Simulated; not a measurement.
# H2O6, r2SCAN: a self-consistent calculation at fixed positions

Program: an electronic-structure code (development build), plane waves with its own PAW datasets. The cell is a crystal's, with a point defect. It was generated, and needn't be a real material.

## Input

Lengths are in Å, energies in eV and positions fractional. Keys for the starting density, mixing and convergence are left out.

```yaml
crystal:
  lattice:
    - [-0.033121, 3.493907, -0.018056]
    - [4.610084, -1.79006, -0.191729]
    - [-1.222873, 1.789624, -5.728205]
  atoms:
    - { symbol: H, position: [0.798302, 0.23524, 0.613052] }
    - { symbol: H, position: [0.154639, 0.716587, 0.390442] }
    - { symbol: O, position: [0.974583, 0.623781, 0.690963] }
    - { symbol: O, position: [0.059077, 0.38709, 0.32625] }
    - { symbol: O, position: [0.679248, 0.216374, 0.886906] }
    - { symbol: O, position: [0.335789, 0.757468, 0.102274] }
    - { symbol: O, position: [0.271583, 0.117111, 0.590449] }
    - { symbol: O, position: [0.705999, 0.816091, 0.395364] }
kpoints:
  mp_grid: { grid: [6, 4, 3], shift: [0.0, 0.5, 0.0] }
magnetization:
  spin_polarized: false
scf:
  occupations: { method: fermi_dirac }
  lower_state_search: "off"
hamiltonian:
  pseudopotentials: { kind: paw }
  xc: r2scan
total_charge: 1
basis:
  ecutwfc: 500
```

## Result

- Free energy: -3407.0220 eV per cell, -425.8777 eV per atom (its zero depends on the PAW datasets)
- Energy extrapolated to zero smearing: -3406.8357 eV per cell
- Valence electrons: 37
- k-points at the start of the run: 36
- Spin: not polarised

Electrons near each atom are the smooth valence density's integral over a sphere (radii in Å: H 0.66, O 0.95). The spheres may overlap, only waves up to 11 Å⁻¹ are summed, and the values aren't ionic charges.

| Atom | Electrons |
|---|---|
| H 1 | 0.35 |
| H 2 | 0.38 |
| O 3 | 4.99 |
| O 4 | 5.05 |
| O 5 | 4.97 |
| O 6 | 4.95 |
| O 7 | 5.03 |
| O 8 | 5.02 |

Long-wave Fourier components of the smooth valence density, as its integral over the cell times exp(-iG·r), in electrons:

| h k l | d, Å | Re | Im |
|---|---|---|---|
| 0 0 1 | 5.766 | -5.95 | 0.14 |
| 0 1 0 | 4.536 | -0.47 | 1.57 |
| 0 1 -1 | 3.887 | -5.67 | -1.68 |
| 0 1 1 | 3.312 | 4.07 | 1.03 |
| 1 -1 1 | 3.213 | 3.40 | -0.54 |
| 1 0 0 | 3.161 | 2.74 | -0.75 |
| 1 -1 0 | 3.097 | -7.41 | 0.55 |
| 1 0 1 | 3.083 | -7.63 | 1.53 |
| 0 0 2 | 2.883 | -0.84 | 0.96 |
| 0 1 -2 | 2.636 | 0.52 | 0.91 |
| 1 -1 2 | 2.585 | -4.28 | 0.44 |
| 1 0 -1 | 2.539 | -2.51 | -0.04 |
| 1 0 2 | 2.422 | -15.8 | -0.48 |
| 1 -1 -1 | 2.413 | -16.3 | 2.38 |

This state isn't known to be the ground state.
